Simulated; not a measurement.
# Sc2In2Ag4, PBE: a self-consistent calculation at fixed positions

Program: an electronic-structure code (development build), plane waves with its own PAW datasets. The cell is strained, with displaced atoms. It was generated, and needn't be a real material.

## Input

Lengths are in Å, energies in eV and positions fractional. Keys for the starting density, mixing and convergence are left out.

```yaml
crystal:
  lattice:
    - [-6.739687, 3.383013, 3.36471]
    - [3.367205, -0.00495, 3.364384]
    - [3.358232, 3.355768, 0.004023]
  atoms:
    - { symbol: Sc, position: [0.286865, 0.744557, 0.801202] }
    - { symbol: Sc, position: [0.755845, 0.259611, 0.25761] }
    - { symbol: In, position: [0.982843, 0.994969, 0.993319] }
    - { symbol: In, position: [0.517779, 0.54776, 0.543242] }
    - { symbol: Ag, position: [0.118882, 0.391192, 0.347022] }
    - { symbol: Ag, position: [0.637819, 0.907693, 0.893827] }
    - { symbol: Ag, position: [0.381967, 0.074614, 0.207838] }
    - { symbol: Ag, position: [0.883705, 0.641205, 0.675418] }
kpoints:
  mp_grid: { grid: [3, 5, 5], shift: [0.0, 0.5, 0.0] }
magnetization:
  spin_polarized: false
scf:
  occupations: { method: fermi_dirac }
  lower_state_search: "off"
hamiltonian:
  pseudopotentials: { kind: paw }
  xc: pbe
basis:
  ecutwfc: 420
```

## Result

- Free energy: -45831.1385 eV per cell, -5728.8923 eV per atom (its zero depends on the PAW datasets)
- Energy extrapolated to zero smearing: -45831.0847 eV per cell
- Valence electrons: 124
- k-points at the start of the run: 38
- Spin: not polarised

Electrons near each atom are the smooth valence density's integral over a sphere (radii in Å: Sc 1.40, In 1.40, Ag 1.40). The spheres may overlap, only waves up to 11 Å⁻¹ are summed, and the values aren't ionic charges.

| Atom | Electrons |
|---|---|
| Sc 1 | 9.52 |
| Sc 2 | 9.57 |
| In 3 | 11.59 |
| In 4 | 11.61 |
| Ag 5 | 18.12 |
| Ag 6 | 18.27 |
| Ag 7 | 18.22 |
| Ag 8 | 18.22 |

Long-wave Fourier components of the smooth valence density, as the integral over the cell of the density times exp(-iG·r), in electrons:

| h k l | d, Å | Re | Im |
|---|---|---|---|
| 1 0 0 | 7.786 | -0.25 | 4.17 |
| 0 1 0 | 4.057 | 4.49 | 6.68 |
| 1 -1 -1 | 4.055 | -3.69 | -3.90 |
| 0 0 1 | 4.050 | 2.79 | -1.62 |
| 2 0 0 | 3.893 | 5.22 | 4.01 |
| 1 -1 0 | 3.889 | -5.17 | 4.97 |
| 0 1 1 | 3.882 | -3.36 | -0.55 |
| 1 0 -1 | 3.876 | 15.1 | 3.32 |
| 2 -1 -1 | 3.366 | -23.9 | -4.98 |
| 1 0 1 | 3.364 | -22.2 | 5.95 |
| 1 1 0 | 3.364 | -23.8 | -1.05 |
| 2 -1 0 | 3.094 | 5.82 | 3.90 |
| 1 1 1 | 3.087 | -2.67 | 9.59 |
| 2 0 -1 | 3.084 | -0.18 | -2.27 |

This state isn't known to be the ground state.
